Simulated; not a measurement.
# AuZnNdO2Ni, a composed functional: a self-consistent calculation at fixed positions

Program: an electronic-structure code (development build), plane waves with its own PAW datasets. The cell is a stack of two films. It was generated, and needn't be a real material.

## Input

Lengths are in Å, energies in eV and positions fractional. Keys for the starting density, mixing and convergence are left out.

```yaml
crystal:
  lattice:
    - [3.233845, 0.00208, 0.000591]
    - [0.002709, 4.203406, -0.002394]
    - [0.001222, -0.0038, 6.666025]
  atoms:
    - { symbol: Au, position: [0.697711, 0.38025, 0.178243] }
    - { symbol: Zn, position: [0.228929, 0.889903, 0.160152] }
    - { symbol: Nd, position: [0.325649, 0.500283, 0.806338] }
    - { symbol: O, position: [0.85181, 0.00515, 0.813715] }
    - { symbol: O, position: [0.875186, 0.504016, 0.519266] }
    - { symbol: Ni, position: [0.854626, 0.994384, 0.514859] }
kpoints:
  mp_grid: { grid: [6, 4, 3], shift: [0.5, 0.5, 0.5] }
magnetization:
  spin_polarized: false
scf:
  occupations: { method: gaussian, width: 0.286 }
  lower_state_search: "off"
hamiltonian:
  pseudopotentials: { kind: paw }
  xc:
    exchange: { pbe: { weight: 1.0, kappa: 0.597, mu: 0.2234 } }
    correlation: pbe
basis:
  ecutwfc: 420
```

## Result

- Free energy: -30762.3228 eV per cell, -5127.0538 eV per atom (its zero depends on the PAW datasets)
- Energy extrapolated to zero smearing: -30761.9741 eV per cell
- Valence electrons: 75
- k-points at the start of the run: 36
- Spin: not polarised

Electrons near each atom are the smooth valence density's integral over a sphere (radii in Å: Au 1.40, Zn 1.40, Nd 1.40, O 0.95, Ni 1.38). The spheres may overlap, only waves up to 11 Å⁻¹ are summed, and the values aren't ionic charges.

| Atom | Electrons |
|---|---|
| Au 1 | 17.92 |
| Zn 2 | 11.29 |
| Nd 3 | 11.54 |
| O 4 | 5.55 |
| O 5 | 5.56 |
| Ni 6 | 17.51 |

Long-wave Fourier components of the smooth valence density, as its integral over the cell times exp(-iG·r), in electrons:

| h k l | d, Å | Re | Im |
|---|---|---|---|
| 0 0 1 | 6.666 | -2.83 | -6.26 |
| 0 1 0 | 4.203 | 3.07 | -3.27 |
| 0 1 -1 | 3.557 | -7.82 | -2.23 |
| 0 1 1 | 3.554 | -14.2 | -0.91 |
| 0 0 2 | 3.333 | -1.93 | -13.6 |
| 1 0 0 | 3.234 | 8.44 | 14.8 |
| 1 0 1 | 2.910 | -8.83 | -10.5 |
| 1 0 -1 | 2.909 | -15.6 | -17.0 |
| 0 1 -2 | 2.613 | 12.6 | 4.24 |
| 0 1 2 | 2.610 | 10.9 | 1.33 |
| 1 1 0 | 2.565 | 23.7 | 5.34 |
| 1 -1 0 | 2.562 | 1.77 | -0.87 |
| 1 1 -1 | 2.394 | 19.0 | -1.77 |
| 1 1 1 | 2.393 | -11.4 | -16.5 |

This state isn't known to be the ground state.
